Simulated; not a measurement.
# O3TiDy, PBE: a self-consistent calculation at fixed positions

Program: an electronic-structure code (development build), plane waves with its own PAW datasets. The cell is a known structure type with other elements put in, at an estimated volume. It was generated, and needn't be a real material.

## Input

Lengths are in Å, energies in eV and positions fractional. Keys for the starting density, mixing and convergence are left out.

```yaml
crystal:
  lattice:
    - [3.810251, 0.0, 0.0]
    - [0.0, 3.810251, 0.0]
    - [0.0, 0.0, 3.810251]
  atoms:
    - { symbol: O, position: [0.5, 0.5, 0.0] }
    - { symbol: O, position: [0.0, 0.5, 0.5] }
    - { symbol: O, position: [0.5, 0.0, 0.5] }
    - { symbol: Ti, position: [0.5, 0.5, 0.5] }
    - { symbol: Dy, position: [0.0, 0.0, 0.0] }
kpoints:
  mp_grid: { grid: [5, 5, 5], shift: [0.5, 0.5, 0.5] }
magnetization:
  spin_polarized: false
scf:
  occupations: { method: fermi_dirac }
  lower_state_search: "off"
hamiltonian:
  pseudopotentials: { kind: paw }
  xc: pbe
basis:
  ecutwfc: 420
```

## Result

- Free energy: -14811.8063 eV per cell, -2962.3613 eV per atom (its zero depends on the PAW datasets)
- Energy extrapolated to zero smearing: -14811.4198 eV per cell
- Valence electrons: 50
- k-points at the start of the run: 10
- Spin: not polarised

Electrons near each atom are the smooth valence density's integral over a sphere (radii in Å: O 0.95, Ti 1.40, Dy 1.40). The spheres may overlap, only waves up to 11 Å⁻¹ are summed, and the values aren't ionic charges.

| Atom | Electrons |
|---|---|
| O 1 | 5.79 |
| O 2 | 5.79 |
| O 3 | 5.79 |
| Ti 4 | 12.65 |
| Dy 5 | 17.83 |

Long-wave Fourier components of the smooth valence density, as the integral over the cell of the density times exp(-iG·r), in electrons:

| h k l | d, Å | Re | Im |
|---|---|---|---|
| 0 0 1 | 3.810 | 1.09 | 0.00 |
| 0 1 0 | 3.810 | 1.09 | 0.00 |
| 1 0 0 | 3.810 | 1.09 | 0.00 |
| 0 1 1 | 2.694 | 14.2 | 0.00 |
| 0 1 -1 | 2.694 | 14.2 | 0.00 |
| 1 0 1 | 2.694 | 14.2 | 0.00 |
| 1 0 -1 | 2.694 | 14.2 | 0.00 |
| 1 1 0 | 2.694 | 14.2 | 0.00 |
| 1 -1 0 | 2.694 | 14.2 | 0.00 |
| 1 1 1 | 2.200 | 14.7 | 0.00 |
| 1 1 -1 | 2.200 | 14.7 | 0.00 |
| 1 -1 1 | 2.200 | 14.7 | 0.00 |
| 1 -1 -1 | 2.200 | 14.7 | 0.00 |
| 0 0 2 | 1.905 | 21.2 | 0.00 |

This state isn't known to be the ground state. Spin polarisation was switched off, and a magnetic state may lie much lower.
